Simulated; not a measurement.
# Pb4Cl8, PBE: a self-consistent calculation at fixed positions

Program: an electronic-structure code (development build), plane waves with its own PAW datasets. The cell is a slab in vacuum. It was generated, and needn't be a real material.

## Input

Lengths are in Å, energies in eV and positions fractional. Keys for the starting density, mixing and convergence are left out.

```yaml
crystal:
  lattice:
    - [8.975946, 0.0, 0.0]
    - [-0.024171, -9.114887, 0.0]
    - [0.0, 0.0, 11.212545]
  atoms:
    - { symbol: Pb, position: [0.09555, 0.876638, 0.210265] }
    - { symbol: Pb, position: [0.905165, 0.422143, 0.203746] }
    - { symbol: Pb, position: [0.593859, 0.787151, 0.016859] }
    - { symbol: Pb, position: [0.419919, 0.26863, 0.045554] }
    - { symbol: Cl, position: [0.074818, 0.177788, 0.062661] }
    - { symbol: Cl, position: [0.918808, 0.110822, 0.338381] }
    - { symbol: Cl, position: [0.546099, 0.472028, 0.164821] }
    - { symbol: Cl, position: [0.398601, 0.793891, 0.26066] }
    - { symbol: Cl, position: [0.823994, 0.703848, 0.253034] }
    - { symbol: Cl, position: [0.142886, 0.56348, 0.118406] }
    - { symbol: Cl, position: [0.343321, 0.187305, 0.291166] }
    - { symbol: Cl, position: [0.65897, 0.11872, 0.117538] }
kpoints:
  mp_grid: { grid: [2, 2, 1], shift: [0.0, 0.0, 0.0] }
magnetization:
  spin_polarized: false
scf:
  occupations: { method: fermi_dirac }
  lower_state_search: "off"
hamiltonian:
  pseudopotentials: { kind: paw }
  xc: pbe
basis:
  ecutwfc: 420
```

## Result

- Free energy: -56269.7062 eV per cell, -4689.1422 eV per atom (its zero depends on the PAW datasets)
- Energy extrapolated to zero smearing: -56269.6480 eV per cell
- Valence electrons: 112
- k-points at the start of the run: 4
- Spin: not polarised

Electrons near each atom are the smooth valence density's integral over a sphere (radii in Å: Pb 1.40, Cl 1.28). The spheres may overlap, only waves up to 11 Å⁻¹ are summed, and the values aren't ionic charges.

| Atom | Electrons |
|---|---|
| Pb 1 | 11.69 |
| Pb 2 | 11.74 |
| Pb 3 | 11.63 |
| Pb 4 | 11.83 |
| Cl 5 | 6.13 |
| Cl 6 | 6.11 |
| Cl 7 | 6.16 |
| Cl 8 | 6.08 |
| Cl 9 | 6.16 |
| Cl 10 | 6.18 |
| Cl 11 | 6.08 |
| Cl 12 | 6.11 |

Long-wave Fourier components of the smooth valence density, as its integral over the cell times exp(-iG·r), in electrons:

| h k l | d, Å | Re | Im |
|---|---|---|---|
| 0 0 1 | 11.213 | 45.9 | -73.7 |
| 0 1 0 | 9.115 | 2.20 | -4.55 |
| 1 0 0 | 8.976 | -0.65 | -0.35 |
| 0 1 1 | 7.073 | -5.07 | -3.06 |
| 0 1 -1 | 7.073 | -3.61 | -4.15 |
| 1 0 1 | 7.007 | -14.6 | -11.6 |
| 1 0 -1 | 7.007 | -12.6 | 10.8 |
| 1 -1 0 | 6.404 | 5.90 | -5.42 |
| 1 1 0 | 6.387 | -5.28 | -4.77 |
| 0 0 2 | 5.606 | -15.7 | -31.7 |
| 1 -1 1 | 5.561 | -6.89 | 4.38 |
| 1 -1 -1 | 5.561 | 16.1 | -0.84 |
| 1 1 1 | 5.550 | -14.7 | -0.31 |
| 1 1 -1 | 5.550 | -5.12 | 7.07 |

This state isn't known to be the ground state.
